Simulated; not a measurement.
# NiSe, r2SCAN: a self-consistent calculation at fixed positions

Program: an electronic-structure code (development build), plane waves with its own PAW datasets. The cell is a known structure type with other elements put in, at an estimated volume. It was generated, and needn't be a real material.

## Input

Lengths are in Å, energies in eV and positions fractional. Keys for the starting density, mixing and convergence are left out.

```yaml
crystal:
  lattice:
    - [0.0, 2.74863017, 2.74863017]
    - [2.74863017, 0.0, 2.74863017]
    - [2.74863017, 2.74863017, 0.0]
  atoms:
    - { symbol: Ni, position: [0.0, 0.0, 0.0] }
    - { symbol: Se, position: [0.25, 0.25, 0.25] }
kpoints:
  mp_grid: { grid: [6, 6, 6], shift: [0.0, 0.0, 0.0] }
magnetization:
  spin_polarized: false
scf:
  occupations: { method: cold, width: 0.2131 }
  lower_state_search: "off"
hamiltonian:
  pseudopotentials: { kind: paw }
  xc: r2scan
basis:
  ecutwfc: 500
```

## Result

- Free energy: -11323.7408 eV per cell, -5661.8704 eV per atom (its zero depends on the PAW datasets)
- Energy extrapolated to zero smearing: -11323.7423 eV per cell
- Valence electrons: 34
- k-points at the start of the run: 16
- Spin: not polarised

Electrons near each atom are the smooth valence density's integral over a sphere (radii in Å: Ni 1.38, Se 1.40). The spheres may overlap, only waves up to 11 Å⁻¹ are summed, and the values aren't ionic charges.

| Atom | Electrons |
|---|---|
| Ni 1 | 17.59 |
| Se 2 | 15.12 |

Long-wave Fourier components of the smooth valence density, as the integral over the cell of the density times exp(-iG·r), in electrons:

| h k l | d, Å | Re | Im |
|---|---|---|---|
| 0 0 1 | 3.174 | 13.9 | -11.2 |
| 0 1 0 | 3.174 | 13.9 | -11.2 |
| 1 0 0 | 3.174 | 13.9 | -11.2 |
| 1 1 1 | 3.174 | 13.9 | 11.2 |
| 0 1 1 | 2.749 | 2.78 | 0.00 |
| 1 0 1 | 2.749 | 2.78 | 0.00 |
| 1 1 0 | 2.749 | 2.78 | 0.00 |
| 0 1 -1 | 1.944 | 17.8 | 0.00 |
| 1 0 -1 | 1.944 | 17.8 | 0.00 |
| 1 1 2 | 1.944 | 17.8 | 0.00 |
| 1 2 1 | 1.944 | 17.8 | 0.00 |
| 1 -1 0 | 1.944 | 17.8 | 0.00 |
| 2 1 1 | 1.944 | 17.8 | 0.00 |
| 0 1 2 | 1.657 | 8.80 | 6.30 |

This state isn't known to be the ground state. Spin polarisation was switched off, and a magnetic state may lie much lower.
